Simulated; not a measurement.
# Li2Br4Rb2, PBE: a self-consistent calculation at fixed positions

Program: an electronic-structure code (development build), plane waves with its own PAW datasets. The cell is strained, with displaced atoms. It was generated, and needn't be a real material.

## Input

Lengths are in Å, energies in eV and positions fractional. Keys for the starting density, mixing and convergence are left out.

```yaml
crystal:
  lattice:
    - [0.050826, 4.21108, -0.147624]
    - [7.779558, -2.017491, 0.054996]
    - [0.01905, 0.258918, -8.03907]
  atoms:
    - { symbol: Li, position: [0.050086, 0.207646, 0.289351] }
    - { symbol: Li, position: [0.913055, 0.789278, 0.763308] }
    - { symbol: Br, position: [0.954748, 0.997744, 0.994969] }
    - { symbol: Br, position: [0.035337, 0.006832, 0.522495] }
    - { symbol: Br, position: [0.251165, 0.582757, 0.770993] }
    - { symbol: Br, position: [0.708534, 0.401033, 0.246348] }
    - { symbol: Rb, position: [0.636469, 0.283349, 0.770128] }
    - { symbol: Rb, position: [0.347056, 0.728346, 0.253121] }
kpoints:
  mp_grid: { grid: [5, 3, 3], shift: [0.5, 0.0, 0.5] }
magnetization:
  spin_polarized: false
scf:
  occupations: { method: fermi_dirac }
  lower_state_search: "off"
hamiltonian:
  pseudopotentials: { kind: paw }
  xc: pbe
basis:
  ecutwfc: 420
```

## Result

- Free energy: -18089.7121 eV per cell, -2261.2140 eV per atom (its zero depends on the PAW datasets)
- Energy extrapolated to zero smearing: -18089.7121 eV per cell
- Valence electrons: 52
- k-points at the start of the run: 23
- Spin: not polarised

Electrons near each atom are the smooth valence density's integral over a sphere (radii in Å: Li 1.40, Br 1.40, Rb 1.40). The spheres may overlap, only waves up to 11 Å⁻¹ are summed, and the values aren't ionic charges.

| Atom | Electrons |
|---|---|
| Li 1 | 2.64 |
| Li 2 | 2.69 |
| Br 3 | 6.11 |
| Br 4 | 6.12 |
| Br 5 | 6.13 |
| Br 6 | 6.12 |
| Rb 7 | 7.47 |
| Rb 8 | 7.45 |

Long-wave Fourier components of the smooth valence density, as its integral over the cell times exp(-iG·r), in electrons:

| h k l | d, Å | Re | Im |
|---|---|---|---|
| 0 0 1 | 8.025 | 1.48 | 1.08 |
| 0 1 0 | 7.803 | 0.71 | -0.62 |
| 0 1 1 | 5.604 | 2.00 | 0.58 |
| 0 1 -1 | 5.585 | -3.86 | 0.20 |
| 1 0 0 | 4.082 | 4.26 | 0.20 |
| 1 -1 0 | 4.035 | -0.12 | -0.30 |
| 0 0 2 | 4.013 | -14.9 | 2.97 |
| 0 2 0 | 3.902 | -1.72 | 0.83 |
| 1 0 1 | 3.740 | -2.61 | 3.55 |
| 1 -1 1 | 3.701 | 2.75 | 2.23 |
| 0 1 2 | 3.574 | 15.6 | -1.63 |
| 0 1 -2 | 3.563 | 13.6 | 1.37 |
| 1 0 -1 | 3.545 | 1.27 | 1.21 |
| 1 -1 -1 | 3.517 | -4.39 | -0.23 |

This state isn't known to be the ground state.
